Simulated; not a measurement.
# RbAlF4, a composed functional: a self-consistent calculation at fixed positions

Program: an electronic-structure code (development build), plane waves with its own PAW datasets. The cell is a slab in vacuum. It was generated, and needn't be a real material.

## Input

Lengths are in Å, energies in eV and positions fractional. Keys for the starting density, mixing and convergence are left out.

```yaml
crystal:
  lattice:
    - [5.104996, 0.0, 0.0]
    - [0.314594, -6.280063, 0.0]
    - [0.0, 0.0, 18.28815195]
  atoms:
    - { symbol: Rb, position: [0.121894, 0.470585, 0.5249832] }
    - { symbol: Al, position: [0.588452, 0.989584, 0.53261805] }
    - { symbol: F, position: [0.365379, 0.986812, 0.46478179] }
    - { symbol: F, position: [0.882867, 0.996024, 0.46534667] }
    - { symbol: F, position: [0.598905, 0.260667, 0.53227975] }
    - { symbol: F, position: [0.596829, 0.691774, 0.53521821] }
kpoints:
  mp_grid: { grid: [4, 3, 1], shift: [0.0, 0.5, 0.0] }
magnetization:
  spin_polarized: false
scf:
  occupations: { method: methfessel_paxton, width: 0.0118 }
  lower_state_search: "off"
hamiltonian:
  pseudopotentials: { kind: paw }
  xc: { exchange: r2scan, correlation: pbe }
efield:
  axis: 3
  dipole_correction: true
basis:
  ecutwfc: 500
```

## Result

- Free energy: -7062.1787 eV per cell, -1177.0298 eV per atom (its zero depends on the PAW datasets)
- Energy extrapolated to zero smearing: -7062.1787 eV per cell
- Valence electrons: 40
- k-points at the start of the run: 7
- Spin: not polarised

Electrons near each atom are the smooth valence density's integral over a sphere (radii in Å: Rb 1.40, Al 1.40, F 0.96). The spheres may overlap, only waves up to 11 Å⁻¹ are summed, and the values aren't ionic charges.

| Atom | Electrons |
|---|---|
| Rb 1 | 7.45 |
| Al 2 | 3.89 |
| F 3 | 6.79 |
| F 4 | 6.71 |
| F 5 | 6.79 |
| F 6 | 6.73 |

Long-wave Fourier components of the smooth valence density, as its integral over the cell times exp(-iG·r), in electrons:

| h k l | d, Å | Re | Im |
|---|---|---|---|
| 0 0 1 | 18.288 | -38.7 | 1.57 |
| 0 0 2 | 9.144 | 35.0 | -2.89 |
| 0 1 0 | 6.280 | 5.38 | -0.87 |
| 0 0 3 | 6.096 | -29.5 | 3.80 |
| 0 1 1 | 5.940 | -4.87 | -3.64 |
| 0 1 -1 | 5.940 | -5.51 | 5.39 |
| 0 1 2 | 5.177 | 4.02 | 7.71 |
| 0 1 -2 | 5.177 | 5.26 | -9.48 |
| 1 0 0 | 5.099 | -6.69 | 3.36 |
| 1 0 1 | 4.911 | 5.30 | -5.07 |
| 1 0 -1 | 4.911 | 7.60 | -1.41 |
| 0 0 4 | 4.572 | 22.8 | -4.23 |
| 1 0 2 | 4.453 | -3.58 | 6.38 |
| 1 0 -2 | 4.453 | -7.98 | -0.60 |

This state isn't known to be the ground state.
